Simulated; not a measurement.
# CH3F, a composed functional: a self-consistent calculation at fixed positions

Program: an electronic-structure code (development build), plane waves with its own PAW datasets. The system is an isolated atom, molecule or cluster in a periodic box.

## Input

Lengths are in Å, energies in eV and positions fractional. Keys for the starting density, mixing and convergence are left out.

```yaml
crystal:
  lattice:
    - [11.481175, 0.0, 0.0]
    - [0.0, 11.308319, 0.0]
    - [0.0, 0.0, 11.283969]
  atoms:
    - { symbol: C, position: [0.47830663, 0.495452094, 0.529912355] }
    - { symbol: H, position: [0.419548853, 0.425961945, 0.537498676] }
    - { symbol: H, position: [0.48207842, 0.505775483, 0.426881137] }
    - { symbol: F, position: [0.580451147, 0.464575505, 0.573118863] }
    - { symbol: H, position: [0.445941761, 0.574038055, 0.567508894] }
kpoints:
  mp_grid: { grid: [1, 1, 1], shift: [0.0, 0.0, 0.0] }
magnetization:
  spin_polarized: false
scf:
  occupations: { method: methfessel_paxton, width: 0.0222 }
  lower_state_search: "off"
hamiltonian:
  pseudopotentials: { kind: paw }
  xc: { exchange: r2scan, correlation: pbesol }
basis:
  ecutwfc: 500
```

## Result

- Free energy: -1112.0146 eV per cell, -222.4029 eV per atom (its zero depends on the PAW datasets)
- Energy extrapolated to zero smearing: -1112.0146 eV per cell
- Valence electrons: 14
- k-points at the start of the run: 1
- Spin: not polarised

Electrons near each atom are the smooth valence density's integral over a sphere (radii in Å: C 1.06, H 0.66, F 0.96). The spheres may overlap, only waves up to 11 Å⁻¹ are summed, and the values aren't ionic charges.

| Atom | Electrons |
|---|---|
| C 1 | 5.10 |
| H 2 | 0.97 |
| H 3 | 0.81 |
| F 4 | 6.94 |
| H 5 | 0.95 |

Long-wave Fourier components of the smooth valence density, as its integral over the cell times exp(-iG·r), in electrons:

| h k l | d, Å | Re | Im |
|---|---|---|---|
| 1 0 0 | 11.481 | -12.5 | 2.04 |
| 0 1 0 | 11.308 | -13.2 | -1.63 |
| 0 0 1 | 11.284 | -12.6 | 4.00 |
| 1 1 0 | 8.057 | 12.5 | -0.62 |
| 1 -1 0 | 8.057 | 11.2 | -3.37 |
| 1 0 1 | 8.048 | 10.1 | -5.19 |
| 1 0 -1 | 8.048 | 12.5 | 1.76 |
| 0 1 1 | 7.988 | 12.6 | -2.32 |
| 0 1 -1 | 7.988 | 11.3 | 5.23 |
| 1 1 1 | 6.557 | -10.7 | 4.06 |
| 1 1 -1 | 6.557 | -11.9 | -3.14 |
| 1 -1 1 | 6.557 | -8.40 | 5.86 |
| 1 -1 -1 | 6.557 | -11.9 | -0.03 |
| 2 0 0 | 5.741 | 8.71 | -3.24 |

This state isn't known to be the ground state.
